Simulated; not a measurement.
# Li5Al6Re, PBE: a self-consistent calculation at fixed positions

Program: an electronic-structure code (development build), plane waves with its own PAW datasets. The cell is a known structure type with other elements put in, at an estimated volume. It was generated, and needn't be a real material.

## Input

Lengths are in Å, energies in eV and positions fractional. Keys for the starting density, mixing and convergence are left out.

```yaml
crystal:
  lattice:
    - [2.76071769, 4.75644973, 0.0]
    - [2.76071769, -4.75644973, 0.0]
    - [1.89560742, 0.0, -5.14103959]
  atoms:
    - { symbol: Li, position: [0.6686, 0.3314, 0.0] }
    - { symbol: Li, position: [0.3314, 0.6686, 0.0] }
    - { symbol: Li, position: [0.8238, 0.1762, 0.5] }
    - { symbol: Li, position: [0.1762, 0.8238, 0.5] }
    - { symbol: Al, position: [0.6184, 0.9228, 0.2361] }
    - { symbol: Al, position: [0.0772, 0.3816, 0.7639] }
    - { symbol: Al, position: [0.3816, 0.0772, 0.7639] }
    - { symbol: Al, position: [0.9228, 0.6184, 0.2361] }
    - { symbol: Al, position: [0.7756, 0.7756, 0.7723] }
    - { symbol: Al, position: [0.2244, 0.2244, 0.2277] }
    - { symbol: Li, position: [0.5, 0.5, 0.5] }
    - { symbol: Re, position: [0.0, 0.0, 0.0] }
kpoints:
  mp_grid: { grid: [4, 4, 4], shift: [0.0, 0.0, 0.0] }
magnetization:
  spin_polarized: false
scf:
  occupations: { method: fermi_dirac }
hamiltonian:
  pseudopotentials: { kind: paw }
  xc: pbe
basis:
  ecutwfc: 420
```

## Result

- Free energy: -15097.6030 eV per cell, -1258.1336 eV per atom (its zero depends on the PAW datasets)
- Energy extrapolated to zero smearing: -15097.5250 eV per cell
- Valence electrons: 48
- k-points at the start of the run: 24
- Spin: not polarised

Electrons near each atom are the smooth valence density's integral over a sphere (radii in Å: Li 1.40, Al 1.40, Re 1.40). The spheres may overlap, only waves up to 11 Å⁻¹ are summed, and the values aren't ionic charges.

| Atom | Electrons |
|---|---|
| Li 1 | 3.72 |
| Li 2 | 3.72 |
| Li 3 | 3.68 |
| Li 4 | 3.68 |
| Al 5 | 3.03 |
| Al 6 | 3.03 |
| Al 7 | 3.03 |
| Al 8 | 3.03 |
| Al 9 | 3.08 |
| Al 10 | 3.08 |
| Li 11 | 3.67 |
| Re 12 | 15.55 |

Long-wave Fourier components of the smooth valence density, as its integral over the cell times exp(-iG·r), in electrons:

| h k l | d, Å | Re | Im |
|---|---|---|---|
| 0 0 1 | 5.141 | 10.9 | 0.00 |
| 1 -1 0 | 4.756 | 9.90 | 0.00 |
| 0 1 0 | 4.550 | 9.98 | 0.00 |
| 1 0 0 | 4.550 | 9.98 | 0.00 |
| 0 1 1 | 4.077 | 9.50 | 0.00 |
| 1 0 1 | 4.077 | 9.50 | 0.00 |
| 1 -1 1 | 3.491 | 8.30 | 0.00 |
| 1 -1 -1 | 3.491 | 8.30 | 0.00 |
| 0 1 -1 | 2.986 | 6.85 | 0.00 |
| 1 0 -1 | 2.986 | 6.85 | 0.00 |
| 1 1 1 | 2.722 | 5.79 | 0.00 |
| 1 -2 0 | 2.704 | 5.83 | 0.00 |
| 2 -1 0 | 2.704 | 5.83 | 0.00 |
| 0 1 2 | 2.602 | 5.21 | 0.00 |

This state isn't known to be the ground state.
